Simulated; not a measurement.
# CH4Cl2F2, PBE: a self-consistent calculation at fixed positions

Program: an electronic-structure code (development build), plane waves with its own PAW datasets. The cell is a crystal's, with a point defect. It was generated, and needn't be a real material.

## Input

Lengths are in Å, energies in eV and positions fractional. Keys for the starting density, mixing and convergence are left out.

```yaml
crystal:
  lattice:
    - [6.796417, -0.009285, 0.0267]
    - [-0.00569, 4.214135, 0.00074]
    - [-1.556382, 0.003002, 4.757726]
  atoms:
    - { symbol: C, position: [0.179565, 0.865426, 0.330771] }
    - { symbol: H, position: [0.148356, 0.650255, 0.311412] }
    - { symbol: H, position: [0.83155, 0.118589, 0.701054] }
    - { symbol: H, position: [0.280131, 0.84772, 0.569691] }
    - { symbol: H, position: [0.737216, 0.408339, 0.425198] }
    - { symbol: Cl, position: [0.360465, 0.015043, 0.163129] }
    - { symbol: Cl, position: [0.604151, 0.489685, 0.812452] }
    - { symbol: F, position: [0.033014, 0.05646, 0.279525] }
    - { symbol: F, position: [0.951497, 0.569685, 0.707487] }
kpoints:
  mp_grid: { grid: [3, 4, 4], shift: [0.0, 0.0, 0.0] }
magnetization:
  spin_polarized: true
scf:
  occupations: { method: tetrahedron }
hamiltonian:
  pseudopotentials: { kind: paw }
  xc: pbe
total_charge: 1
basis:
  ecutwfc: 420
```

## Result

- Free energy: -4081.5273 eV per cell, -453.5030 eV per atom (its zero depends on the PAW datasets)
- Valence electrons: 35
- k-points at the start of the run: 26
- Spin: collinear
- Total spin moment of the cell: about 1.0 μB

Electrons near each atom are the smooth valence density's integral over a sphere (radii in Å: C 1.06, H 0.66, Cl 1.28, F 0.96). The spheres may overlap, only waves up to 11 Å⁻¹ are summed, and the values aren't ionic charges. The spin moments are the program's own, from other spheres that don't overlap.

| Atom | Electrons | Spin moment, μB |
|---|---|---|
| C 1 | 5.30 | 0.01 |
| H 2 | 1.10 | 0.01 |
| H 3 | 0.28 | -0.07 |
| H 4 | 0.73 | 0.05 |
| H 5 | 0.29 | -0.02 |
| Cl 6 | 6.16 | 0.13 |
| Cl 7 | 5.79 | 0.36 |
| F 8 | 6.93 | 0.03 |
| F 9 | 6.42 | 0.17 |

Long-wave Fourier components of the smooth valence density, as its integral over the cell times exp(-iG·r), in electrons:

| h k l | d, Å | Re | Im |
|---|---|---|---|
| 1 0 0 | 6.468 | 6.43 | -3.57 |
| 0 0 1 | 4.764 | -1.41 | -2.43 |
| 1 0 -1 | 4.563 | 5.54 | 2.87 |
| 0 1 0 | 4.214 | 1.86 | 2.43 |
| 1 -1 0 | 3.535 | -0.58 | -11.7 |
| 1 1 0 | 3.527 | 3.38 | -8.23 |
| 1 0 1 | 3.373 | -15.4 | -1.52 |
| 2 0 0 | 3.234 | 6.94 | -0.89 |
| 2 0 -1 | 3.165 | 0.97 | -1.09 |
| 0 1 1 | 3.157 | -1.96 | -18.5 |
| 0 1 -1 | 3.156 | 2.29 | 14.9 |
| 1 -1 -1 | 3.099 | -0.35 | 3.81 |
| 1 1 -1 | 3.093 | 2.38 | 5.61 |
| 1 -1 1 | 2.635 | 3.22 | -3.94 |

This state isn't known to be the ground state.
